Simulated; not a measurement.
# GaMn3N, r2SCAN0: a self-consistent calculation at fixed positions

Program: an electronic-structure code (development build), plane waves with its own PAW datasets. The cell is strained, with displaced atoms. It was generated, and needn't be a real material.

## Input

Lengths are in Å, energies in eV and positions fractional. Keys for the starting density, mixing and convergence are left out.

```yaml
crystal:
  lattice:
    - [3.778057, 0.049169, -0.046592]
    - [0.049169, 3.882066, -0.011247]
    - [-0.046592, -0.011247, 3.839956]
  atoms:
    - { symbol: Ga, position: [0.967962, 0.003427, 0.002781] }
    - { symbol: Mn, position: [0.013289, 0.44661, 0.492545], spin: 4.5 }
    - { symbol: Mn, position: [0.509228, 0.012969, 0.467626], spin: 4.5 }
    - { symbol: Mn, position: [0.464447, 0.526672, 0.028462], spin: 4.5 }
    - { symbol: "N", position: [0.503492, 0.472122, 0.539484] }
kpoints:
  mp_grid: { grid: [3, 3, 3], shift: [0, 0, 0] }
magnetization:
  spin_polarized: true
scf:
  occupations: { method: cold, width: 0.0212 }
hamiltonian:
  pseudopotentials: { kind: paw }
  xc: r2scan0
basis:
  ecutwfc: 500
```

## Result

The hybrid ran on the mesh above. Its free energy and density were then corrected to a 5×5×5 mesh, by adding the change that an r2SCAN run showed between the two meshes.

- Free energy: -15881.3898 eV per cell, -3176.2780 eV per atom (its zero depends on the PAW datasets)
- Valence electrons: 63
- k-points at the start of the run: 14
- Spin: collinear
- Total spin moment of the cell: about 3.0 μB

Electrons near each atom are the smooth valence density's integral over a sphere (radii in Å: Ga 1.40, Mn 1.40, N 1.02). The spheres may overlap, only waves up to 11 Å⁻¹ are summed, and the values aren't ionic charges. The spin moments are the program's own, from other spheres that don't overlap.

| Atom | Electrons | Spin moment, μB |
|---|---|---|
| Ga 1 | 12.47 | -0.11 |
| Mn 2 | 15.21 | -3.22 |
| Mn 3 | 15.20 | 3.13 |
| Mn 4 | 15.10 | 3.33 |
| N 5 | 5.41 | -0.02 |

Long-wave Fourier components of the smooth valence density, as the integral over the cell of the density times exp(-iG·r), in electrons:

| h k l | d, Å | Re | Im |
|---|---|---|---|
| 0 1 0 | 3.881 | -4.60 | -3.82 |
| 0 0 1 | 3.839 | -5.24 | -4.28 |
| 1 0 0 | 3.776 | -5.32 | -0.78 |
| 1 1 0 | 2.742 | 2.24 | 1.50 |
| 0 1 -1 | 2.737 | 1.69 | 6.77 |
| 1 0 -1 | 2.725 | 2.25 | -2.50 |
| 0 1 1 | 2.722 | 1.92 | 5.21 |
| 1 -1 0 | 2.673 | 1.82 | 8.66 |
| 1 0 1 | 2.660 | 1.64 | 2.04 |
| 1 1 -1 | 2.254 | 29.4 | 1.27 |
| 1 1 1 | 2.209 | 29.2 | 3.37 |
| 1 -1 -1 | 2.208 | 27.2 | 0.92 |
| 1 -1 1 | 2.180 | 28.5 | 3.19 |
| 0 2 0 | 1.940 | 28.5 | 1.37 |

This state isn't known to be the ground state. The atoms' spin moments are those before the correction to the finer mesh.
